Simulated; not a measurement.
# O6CdV2, LDA: a self-consistent calculation at fixed positions

Program: an electronic-structure code (development build), plane waves with its own PAW datasets. The cell is a known structure type with other elements put in, at an estimated volume. It was generated, and needn't be a real material.

## Input

Lengths are in Å, energies in eV and positions fractional. Keys for the starting density, mixing and convergence are left out.

```yaml
crystal:
  lattice:
    - [0.0, 3.6954861, 0.0]
    - [4.84311992, -1.84774254, 0.0]
    - [2.53078913, 0.0, -6.40836601]
  atoms:
    - { symbol: O, position: [0.995, 0.94, 0.716] }
    - { symbol: O, position: [0.055, 0.06, 0.284] }
    - { symbol: O, position: [0.703, 0.384, 0.432] }
    - { symbol: O, position: [0.319, 0.616, 0.568] }
    - { symbol: O, position: [0.703, 0.304, 0.891] }
    - { symbol: O, position: [0.399, 0.696, 0.109] }
    - { symbol: Cd, position: [0.0, 0.0, 0.0] }
    - { symbol: V, position: [0.826, 0.618, 0.653] }
    - { symbol: V, position: [0.208, 0.382, 0.347] }
kpoints:
  mp_grid: { grid: [5, 4, 3], shift: [0.5, 0.5, 0.5] }
magnetization:
  spin_polarized: false
scf:
  occupations: { method: fermi_dirac }
  lower_state_search: "off"
hamiltonian:
  pseudopotentials: { kind: paw }
  xc: lda
basis:
  ecutwfc: 420
```

## Result

- Free energy: -17172.3389 eV per cell, -1908.0377 eV per atom (its zero depends on the PAW datasets)
- Energy extrapolated to zero smearing: -17172.3387 eV per cell
- Valence electrons: 82
- k-points at the start of the run: 30
- Spin: not polarised

Electrons near each atom are the smooth valence density's integral over a sphere (radii in Å: O 0.95, Cd 1.40, V 1.40). The spheres may overlap, only waves up to 11 Å⁻¹ are summed, and the values aren't ionic charges.

| Atom | Electrons |
|---|---|
| O 1 | 5.60 |
| O 2 | 5.60 |
| O 3 | 5.62 |
| O 4 | 5.62 |
| O 5 | 5.58 |
| O 6 | 5.58 |
| Cd 7 | 18.91 |
| V 8 | 13.33 |
| V 9 | 13.33 |

Long-wave Fourier components of the smooth valence density, as its integral over the cell times exp(-iG·r), in electrons:

| h k l | d, Å | Re | Im |
|---|---|---|---|
| 0 0 1 | 6.408 | 1.03 | 0.00 |
| 0 1 1 | 4.556 | 15.6 | 0.00 |
| 0 1 0 | 4.505 | -0.16 | 0.00 |
| 1 -1 0 | 3.419 | 21.4 | -0.18 |
| 1 0 0 | 3.419 | 21.4 | -0.18 |
| 0 1 2 | 3.231 | 30.8 | 0.00 |
| 1 0 1 | 3.208 | -7.85 | 4.69 |
| 1 -1 -1 | 3.208 | -7.85 | 4.69 |
| 0 0 2 | 3.204 | 7.52 | 0.00 |
| 0 1 -1 | 3.177 | 32.7 | 0.00 |
| 1 -1 1 | 2.856 | 21.6 | -1.10 |
| 1 0 -1 | 2.856 | 21.6 | -1.10 |
| 1 0 2 | 2.520 | 2.15 | 2.57 |
| 1 -1 -2 | 2.520 | 2.15 | 2.57 |

This state isn't known to be the ground state.
